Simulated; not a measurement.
# AgIr, HSE06: a self-consistent calculation at fixed positions

Program: an electronic-structure code (development build), plane waves with its own PAW datasets. The cell is a known structure type with other elements put in, at an estimated volume. It was generated, and needn't be a real material.

## Input

Lengths are in Å, energies in eV and positions fractional. Keys for the starting density, mixing and convergence are left out.

```yaml
crystal:
  lattice:
    - [0.0, 2.696457, 2.696457]
    - [2.696457, 0.0, 2.696457]
    - [2.696457, 2.696457, 0.0]
  atoms:
    - { symbol: Ag, position: [0.0, 0.0, 0.0] }
    - { symbol: Ir, position: [0.25, 0.25, 0.25] }
kpoints:
  mp_grid: { grid: [4, 4, 4], shift: [0, 0, 0] }
magnetization:
  spin_polarized: false
scf:
  occupations: { method: fermi_dirac, width: 0.0339 }
hamiltonian:
  pseudopotentials: { kind: paw }
  xc: hse06
basis:
  ecutwfc: 420
```

## Result

The hybrid ran on the mesh above. Its free energy and density were then corrected to a 6×6×6 mesh, by adding the change that a PBE run showed between the two meshes.

- Free energy: -19524.7657 eV per cell, -9762.3829 eV per atom (its zero depends on the PAW datasets)
- Valence electrons: 36
- k-points at the start of the run: 8
- Spin: not polarised

Electrons near each atom are the smooth valence density's integral over a sphere (radii in Å: Ag 1.40, Ir 1.40). The spheres may overlap, only waves up to 11 Å⁻¹ are summed, and the values aren't ionic charges.

| Atom | Electrons |
|---|---|
| Ag 1 | 18.86 |
| Ir 2 | 16.25 |

Long-wave Fourier components of the smooth valence density, as its integral over the cell times exp(-iG·r), in electrons:

| h k l | d, Å | Re | Im |
|---|---|---|---|
| 0 0 1 | 3.114 | 12.9 | -10.3 |
| 0 1 0 | 3.114 | 12.9 | -10.3 |
| 1 0 0 | 3.114 | 12.9 | -10.3 |
| 1 1 1 | 3.114 | 12.9 | 10.3 |
| 0 1 1 | 2.696 | 2.65 | 0.00 |
| 1 0 1 | 2.696 | 2.65 | 0.00 |
| 1 1 0 | 2.696 | 2.65 | 0.00 |
| 0 1 -1 | 1.907 | 13.0 | 0.00 |
| 1 0 -1 | 1.907 | 13.0 | 0.00 |
| 1 1 2 | 1.907 | 13.0 | 0.00 |
| 1 2 1 | 1.907 | 13.0 | 0.00 |
| 1 -1 0 | 1.907 | 13.0 | 0.00 |
| 2 1 1 | 1.907 | 13.0 | 0.00 |
| 0 1 2 | 1.626 | 5.89 | 3.62 |

This state isn't known to be the ground state.
